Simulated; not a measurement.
# Be8Fe4, a composed functional: a self-consistent calculation at fixed positions

Program: an electronic-structure code (development build), plane waves with its own PAW datasets. The cell is a slab in vacuum. It was generated, and needn't be a real material.

## Input

Lengths are in Å, energies in eV and positions fractional. Keys for the starting density, mixing and convergence are left out.

```yaml
crystal:
  lattice:
    - [4.050505, 0.0, 0.0]
    - [-2.062198, -3.67331, 0.0]
    - [0.0, 0.0, 22.55298953]
  atoms:
    - { symbol: Be, position: [0.658105, 0.76557, 0.46898032] }
    - { symbol: Be, position: [0.770026, 0.061041, 0.62303687] }
    - { symbol: Be, position: [0.17222, 0.331978, 0.47647478] }
    - { symbol: Be, position: [0.276243, 0.106724, 0.62310983] }
    - { symbol: Be, position: [0.1262, 0.757809, 0.46721321] }
    - { symbol: Be, position: [0.781373, 0.629848, 0.60835525] }
    - { symbol: Be, position: [0.948968, 0.948026, 0.39816724] }
    - { symbol: Be, position: [0.955414, 0.942405, 0.54967081] }
    - { symbol: Fe, position: [0.62038, 0.297865, 0.41648634] }
    - { symbol: Fe, position: [0.364395, 0.661478, 0.56536521] }
    - { symbol: Fe, position: [0.640902, 0.283693, 0.52064949] }
    - { symbol: Fe, position: [0.300197, 0.607918, 0.37689017] }
kpoints:
  mp_grid: { grid: [5, 5, 1], shift: [0.0, 0.5, 0.0] }
magnetization:
  spin_polarized: false
scf:
  occupations: { method: fermi_dirac }
  lower_state_search: "off"
hamiltonian:
  pseudopotentials: { kind: paw }
  xc:
    exchange: { pbe: { weight: 1.0, kappa: 0.693, mu: 0.277 } }
    correlation: pbe
efield:
  axis: 3
  dipole_correction: true
  amplitude: -0.262
basis:
  ecutwfc: 420
```

## Result

- Free energy: -18739.8265 eV per cell, -1561.6522 eV per atom (its zero depends on the PAW datasets)
- Energy extrapolated to zero smearing: -18739.5671 eV per cell
- Valence electrons: 80
- k-points at the start of the run: 13
- Spin: not polarised

Electrons near each atom are the smooth valence density's integral over a sphere (radii in Å: Be 1.31, Fe 1.40). The spheres may overlap, only waves up to 11 Å⁻¹ are summed, and the values aren't ionic charges.

| Atom | Electrons |
|---|---|
| Be 1 | 2.87 |
| Be 2 | 2.40 |
| Be 3 | 2.75 |
| Be 4 | 2.22 |
| Be 5 | 2.76 |
| Be 6 | 2.76 |
| Be 7 | 2.27 |
| Be 8 | 2.87 |
| Fe 9 | 15.99 |
| Fe 10 | 16.19 |
| Fe 11 | 16.14 |
| Fe 12 | 15.55 |

Long-wave Fourier components of the smooth valence density, as its integral over the cell times exp(-iG·r), in electrons:

| h k l | d, Å | Re | Im |
|---|---|---|---|
| 0 0 1 | 22.553 | -69.0 | -8.28 |
| 0 0 2 | 11.277 | 41.5 | 10.8 |
| 0 0 3 | 7.518 | -10.4 | -5.05 |
| 0 0 4 | 5.638 | -11.8 | -6.78 |
| 0 0 5 | 4.511 | 19.6 | 19.0 |
| 0 0 6 | 3.759 | -15.3 | -26.0 |
| 0 1 0 | 3.673 | -20.6 | -4.20 |
| 0 1 1 | 3.626 | 14.3 | 11.7 |
| 0 1 -1 | 3.626 | 20.0 | -0.51 |
| 1 -1 0 | 3.562 | -18.1 | 2.55 |
| 1 0 0 | 3.532 | -26.6 | -2.14 |
| 1 -1 1 | 3.518 | 15.5 | 3.51 |
| 1 -1 -1 | 3.518 | 16.8 | -3.51 |
| 0 1 2 | 3.493 | -2.07 | -16.8 |

This state isn't known to be the ground state.
